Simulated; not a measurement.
# ZrSb2Pd2, r2SCAN with spin-orbit coupling: a self-consistent calculation at fixed positions

Program: an electronic-structure code (development build), plane waves with its own PAW datasets. The cell is a known structure type with other elements put in, at an estimated volume. It was generated, and needn't be a real material.

## Input

Lengths are in Å, energies in eV and positions fractional. Keys for the starting density, mixing and convergence are left out.

```yaml
crystal:
  lattice:
    - [0.0, 4.220586, 0.0]
    - [4.220586, 0.0, 0.0]
    - [2.110293, 2.110293, -5.447369]
  atoms:
    - { symbol: Zr, position: [0.0, 0.0, 0.0] }
    - { symbol: Sb, position: [0.38, 0.38, 0.24] }
    - { symbol: Sb, position: [0.62, 0.62, 0.76] }
    - { symbol: Pd, position: [0.75, 0.25, 0.5] }
    - { symbol: Pd, position: [0.25, 0.75, 0.5] }
kpoints:
  mp_grid: { grid: [5, 5, 4], shift: [0.0, 0.0, 0.5] }
magnetization:
  noncollinear: true
  spin_orbit: true
scf:
  occupations: { method: fermi_dirac }
hamiltonian:
  pseudopotentials: { kind: paw_fr }
  xc: r2scan
basis:
  ecutwfc: 500
```

## Result

- Free energy: -31124.8099 eV per cell, -6224.9620 eV per atom (its zero depends on the PAW datasets)
- Energy extrapolated to zero smearing: -31124.7756 eV per cell
- Valence electrons: 78
- k-points at the start of the run: 30
- Spin: spinor wavefunctions, with every site's spin moment under 0.01 μB

Electrons near each atom are the smooth valence density's integral over a sphere (radii in Å: Zr 1.40, Sb 1.40, Pd 1.40). The spheres may overlap, only waves up to 11 Å⁻¹ are summed, and the values aren't ionic charges.

| Atom | Electrons |
|---|---|
| Zr 1 | 9.80 |
| Sb 2 | 13.51 |
| Sb 3 | 13.51 |
| Pd 4 | 17.67 |
| Pd 5 | 17.67 |

Long-wave Fourier components of the smooth valence density, as its integral over the cell times exp(-iG·r), in electrons:

| h k l | d, Å | Re | Im |
|---|---|---|---|
| 0 0 1 | 5.447 | -20.4 | 0.00 |
| 0 1 0 | 3.936 | -8.04 | 0.00 |
| 0 1 1 | 3.936 | -8.04 | 0.00 |
| 1 0 0 | 3.936 | -8.04 | 0.00 |
| 1 0 1 | 3.936 | -8.04 | 0.00 |
| 1 1 1 | 2.984 | 0.10 | 0.00 |
| 1 -1 0 | 2.984 | 0.10 | 0.00 |
| 0 1 2 | 2.753 | 15.7 | 0.00 |
| 0 1 -1 | 2.753 | 15.7 | 0.00 |
| 1 0 2 | 2.753 | 15.7 | 0.00 |
| 1 0 -1 | 2.753 | 15.7 | 0.00 |
| 0 0 2 | 2.724 | 10.4 | 0.00 |
| 1 1 0 | 2.617 | 26.6 | 0.00 |
| 1 1 2 | 2.617 | 26.6 | 0.00 |

This state isn't known to be the ground state.
